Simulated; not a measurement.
# Bi2PrBrO4, r2SCAN: a self-consistent calculation at fixed positions

Program: an electronic-structure code (development build), plane waves with its own PAW datasets. The cell is strained, with displaced atoms. It was generated, and needn't be a real material.

## Input

Lengths are in Å, energies in eV and positions fractional. Keys for the starting density, mixing and convergence are left out.

```yaml
crystal:
  lattice:
    - [3.988718, -0.011936, 0.168199]
    - [-0.011936, 4.036727, 0.058484]
    - [0.394323, 0.137108, 9.501195]
  atoms:
    - { symbol: Bi, position: [0.527181, 0.440592, 0.7201] }
    - { symbol: Bi, position: [0.515081, 0.49639, 0.278061] }
    - { symbol: Pr, position: [0.017495, 0.988599, 0.00022] }
    - { symbol: Br, position: [0.06796, 0.110148, 0.502863] }
    - { symbol: O, position: [0.436736, 0.03792, 0.817057] }
    - { symbol: O, position: [0.072295, 0.493306, 0.832446] }
    - { symbol: O, position: [0.522282, 0.974754, 0.171] }
    - { symbol: O, position: [0.023973, 0.406008, 0.161498] }
kpoints:
  mp_grid: { grid: [5, 5, 2], shift: [0.5, 0.5, 0.5] }
magnetization:
  spin_polarized: false
scf:
  occupations: { method: cold, width: 0.2897 }
hamiltonian:
  pseudopotentials: { kind: paw }
  xc: r2scan
basis:
  ecutwfc: 500
```

## Result

- Free energy: -36840.4589 eV per cell, -4605.0574 eV per atom (its zero depends on the PAW datasets)
- Energy extrapolated to zero smearing: -36840.3678 eV per cell
- Valence electrons: 74
- k-points at the start of the run: 25
- Spin: not polarised

Electrons near each atom are the smooth valence density's integral over a sphere (radii in Å: Bi 1.40, Pr 1.40, Br 1.40, O 0.95). The spheres may overlap, only waves up to 11 Å⁻¹ are summed, and the values aren't ionic charges.

| Atom | Electrons |
|---|---|
| Bi 1 | 13.10 |
| Bi 2 | 12.65 |
| Pr 3 | 10.33 |
| Br 4 | 6.12 |
| O 5 | 5.83 |
| O 6 | 5.72 |
| O 7 | 5.69 |
| O 8 | 5.67 |

Long-wave Fourier components of the smooth valence density, as its integral over the cell times exp(-iG·r), in electrons:

| h k l | d, Å | Re | Im |
|---|---|---|---|
| 0 0 1 | 9.473 | 11.4 | 0.41 |
| 0 0 2 | 4.737 | -18.7 | -1.18 |
| 0 1 0 | 4.035 | -7.53 | -9.60 |
| 1 0 0 | 3.978 | -8.13 | -4.35 |
| 1 0 1 | 3.783 | 10.8 | -1.61 |
| 0 1 1 | 3.752 | 9.99 | 1.98 |
| 0 1 -1 | 3.674 | 4.48 | 2.08 |
| 1 0 -1 | 3.563 | 4.51 | -1.66 |
| 1 0 2 | 3.180 | 28.9 | -1.70 |
| 0 0 3 | 3.158 | -7.11 | -1.29 |
| 0 1 2 | 3.117 | 19.7 | 1.78 |
| 0 1 -2 | 3.028 | 22.4 | 3.93 |
| 1 0 -2 | 2.928 | 20.0 | -1.74 |
| 1 -1 0 | 2.844 | 6.47 | -1.21 |

This state isn't known to be the ground state.
